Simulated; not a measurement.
# Mn2Br6Cs2, PBE: a self-consistent calculation at fixed positions

Program: an electronic-structure code (development build), plane waves with its own PAW datasets. The cell matches entry 1532232 of the Crystallography Open Database, at 1.040 times its volume per atom.

## Input

Lengths are in Å, energies in eV and positions fractional. Keys for the starting density, mixing and convergence are left out.

```yaml
crystal:
  lattice:
    - [3.858824, 6.683678, 0.0]
    - [-3.858824, 6.683678, 0.0]
    - [0.0, 0.0, 6.604273]
  atoms:
    - { symbol: Mn, position: [0.0, 0.0, 0.0] }
    - { symbol: Mn, position: [0.0, 0.0, 0.5] }
    - { symbol: Br, position: [0.153, 0.153, 0.25] }
    - { symbol: Br, position: [0.847, 0.306, 0.75] }
    - { symbol: Br, position: [0.694, 0.153, 0.25] }
    - { symbol: Br, position: [0.847, 0.847, 0.75] }
    - { symbol: Br, position: [0.153, 0.694, 0.25] }
    - { symbol: Br, position: [0.306, 0.847, 0.75] }
    - { symbol: Cs, position: [0.3333, 0.3334, 0.75] }
    - { symbol: Cs, position: [0.6666, 0.6667, 0.25] }
kpoints:
  mp_grid: { grid: [3, 3, 3], shift: [0.0, 0.0, 0.5] }
magnetization:
  spin_polarized: false
scf:
  occupations: { method: fermi_dirac }
  lower_state_search: "off"
hamiltonian:
  pseudopotentials: { kind: paw }
  xc: pbe
basis:
  ecutwfc: 420
```

## Result

- Free energy: -35846.1865 eV per cell, -3584.6187 eV per atom (its zero depends on the PAW datasets)
- Energy extrapolated to zero smearing: -35845.9930 eV per cell
- Valence electrons: 90
- k-points at the start of the run: 8
- Spin: not polarised

Electrons near each atom are the smooth valence density's integral over a sphere (radii in Å: Mn 1.40, Br 1.40, Cs 1.40). The spheres may overlap, only waves up to 11 Å⁻¹ are summed, and the values aren't ionic charges.

| Atom | Electrons |
|---|---|
| Mn 1 | 14.14 |
| Mn 2 | 14.14 |
| Br 3 | 6.07 |
| Br 4 | 6.08 |
| Br 5 | 6.08 |
| Br 6 | 6.07 |
| Br 7 | 6.08 |
| Br 8 | 6.08 |
| Cs 9 | 6.67 |
| Cs 10 | 6.67 |

Long-wave Fourier components of the smooth valence density, as its integral over the cell times exp(-iG·r), in electrons:

| h k l | d, Å | Re | Im |
|---|---|---|---|
| 0 1 0 | 6.684 | 30.0 | 0.00 |
| 1 0 0 | 6.684 | 30.0 | 0.00 |
| 1 1 0 | 6.684 | 30.0 | 0.00 |
| 0 1 1 | 4.698 | 2.58 | 0.00 |
| 0 1 -1 | 4.698 | -2.58 | 0.00 |
| 1 0 1 | 4.698 | 2.58 | 0.00 |
| 1 0 -1 | 4.698 | -2.58 | 0.00 |
| 1 1 1 | 4.698 | -2.58 | 0.00 |
| 1 1 -1 | 4.698 | 2.58 | 0.00 |
| 1 -1 0 | 3.859 | 24.6 | 0.01 |
| 1 2 0 | 3.859 | 24.6 | 0.00 |
| 2 1 0 | 3.859 | 24.6 | 0.00 |
| 0 2 0 | 3.342 | 8.40 | 0.00 |
| 2 0 0 | 3.342 | 8.40 | 0.00 |

This state isn't known to be the ground state.
